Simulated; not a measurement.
# SeSc, PBE: a self-consistent calculation at fixed positions

Program: an electronic-structure code (development build), plane waves with its own PAW datasets. The cell is a known structure type with other elements put in, at an estimated volume. It was generated, and needn't be a real material.

## Input

Lengths are in Å, energies in eV and positions fractional. Keys for the starting density, mixing and convergence are left out.

```yaml
crystal:
  lattice:
    - [0.0, 2.829771, 2.829771]
    - [2.829771, 0.0, 2.829771]
    - [2.829771, 2.829771, 0.0]
  atoms:
    - { symbol: Se, position: [0.5, 0.5, 0.5] }
    - { symbol: Sc, position: [0.0, 0.0, 0.0] }
kpoints:
  mp_grid: { grid: [6, 6, 6], shift: [0.0, 0.0, 0.0] }
magnetization:
  spin_polarized: false
scf:
  occupations: { method: fermi_dirac }
  lower_state_search: "off"
hamiltonian:
  pseudopotentials: { kind: paw }
  xc: pbe
basis:
  ecutwfc: 420
```

## Result

- Free energy: -7608.0131 eV per cell, -3804.0065 eV per atom (its zero depends on the PAW datasets)
- Energy extrapolated to zero smearing: -7607.9901 eV per cell
- Valence electrons: 27
- k-points at the start of the run: 16
- Spin: not polarised

Electrons near each atom are the smooth valence density's integral over a sphere (radii in Å: Se 1.40, Sc 1.40). The spheres may overlap, only waves up to 11 Å⁻¹ are summed, and the values aren't ionic charges.

| Atom | Electrons |
|---|---|
| Se 1 | 15.08 |
| Sc 2 | 9.45 |

Long-wave Fourier components of the smooth valence density, as its integral over the cell times exp(-iG·r), in electrons:

| h k l | d, Å | Re | Im |
|---|---|---|---|
| 0 0 1 | 3.268 | -4.76 | 0.00 |
| 0 1 0 | 3.268 | -4.76 | 0.00 |
| 1 0 0 | 3.268 | -4.76 | 0.00 |
| 1 1 1 | 3.268 | -4.76 | 0.00 |
| 0 1 1 | 2.830 | 16.4 | 0.00 |
| 1 0 1 | 2.830 | 16.4 | 0.00 |
| 1 1 0 | 2.830 | 16.4 | 0.00 |
| 1 2 1 | 2.001 | 11.9 | 0.00 |
| 2 1 1 | 2.001 | 11.9 | 0.00 |
| 0 1 -1 | 2.001 | 11.9 | 0.00 |
| 1 0 -1 | 2.001 | 11.9 | 0.00 |
| 1 1 2 | 2.001 | 11.9 | 0.00 |
| 1 -1 0 | 2.001 | 11.9 | 0.00 |
| 0 1 2 | 1.706 | -3.32 | 0.00 |

This state isn't known to be the ground state.
